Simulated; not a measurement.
# Ba2Br4, r2SCAN: a self-consistent calculation at fixed positions

Program: an electronic-structure code (development build), plane waves with its own PAW datasets. The cell is disordered. It was generated, and needn't be a real material.

## Input

Lengths are in Å, energies in eV and positions fractional. Keys for the starting density, mixing and convergence are left out.

```yaml
crystal:
  lattice:
    - [6.257227, -0.818249, 0.562673]
    - [0.510696, 5.370245, -0.102389]
    - [0.288561, 0.349374, 5.596168]
  atoms:
    - { symbol: Ba, position: [0.328023, 0.713553, 0.515438] }
    - { symbol: Ba, position: [0.906145, 0.731581, 0.082237] }
    - { symbol: Br, position: [0.459108, 0.975517, 0.981826] }
    - { symbol: Br, position: [0.957921, 0.251611, 0.743127] }
    - { symbol: Br, position: [0.122944, 0.227521, 0.27987] }
    - { symbol: Br, position: [0.456679, 0.460231, 0.005423] }
kpoints:
  mp_grid: { grid: [3, 4, 3], shift: [0.5, 0.5, 0.0] }
magnetization:
  spin_polarized: false
scf:
  occupations: { method: fermi_dirac, width: 0.1225 }
  lower_state_search: "off"
hamiltonian:
  pseudopotentials: { kind: paw }
  xc: r2scan
total_charge: -2
basis:
  ecutwfc: 500
```

## Result

- Free energy: -23089.8742 eV per cell, -3848.3124 eV per atom (its zero depends on the PAW datasets)
- Energy extrapolated to zero smearing: -23089.7953 eV per cell
- Valence electrons: 50
- k-points at the start of the run: 18
- Spin: not polarised

Electrons near each atom are the smooth valence density's integral over a sphere (radii in Å: Ba 1.40, Br 1.40). The spheres may overlap, only waves up to 11 Å⁻¹ are summed, and the values aren't ionic charges.

| Atom | Electrons |
|---|---|
| Ba 1 | 7.50 |
| Ba 2 | 7.49 |
| Br 3 | 6.40 |
| Br 4 | 6.29 |
| Br 5 | 6.40 |
| Br 6 | 6.44 |

Long-wave Fourier components of the smooth valence density, as its integral over the cell times exp(-iG·r), in electrons:

| h k l | d, Å | Re | Im |
|---|---|---|---|
| 1 0 0 | 6.275 | 1.29 | -7.81 |
| 0 0 1 | 5.558 | 8.80 | -2.12 |
| 0 1 0 | 5.384 | -1.55 | 2.23 |
| 1 0 1 | 4.466 | -5.60 | 4.14 |
| 1 -1 0 | 4.177 | 0.93 | 5.58 |
| 1 1 0 | 4.001 | -0.09 | -4.83 |
| 0 1 1 | 3.974 | 2.63 | 0.01 |
| 1 0 -1 | 3.910 | -0.88 | 6.43 |
| 0 1 -1 | 3.768 | -1.34 | -0.30 |
| 1 1 1 | 3.458 | -3.75 | 9.29 |
| 1 -1 1 | 3.418 | 0.97 | -12.5 |
| 1 -1 -1 | 3.265 | 7.07 | -1.06 |
| 2 0 0 | 3.137 | 7.68 | 8.02 |
| 1 1 -1 | 3.071 | -7.21 | 0.48 |

This state isn't known to be the ground state.
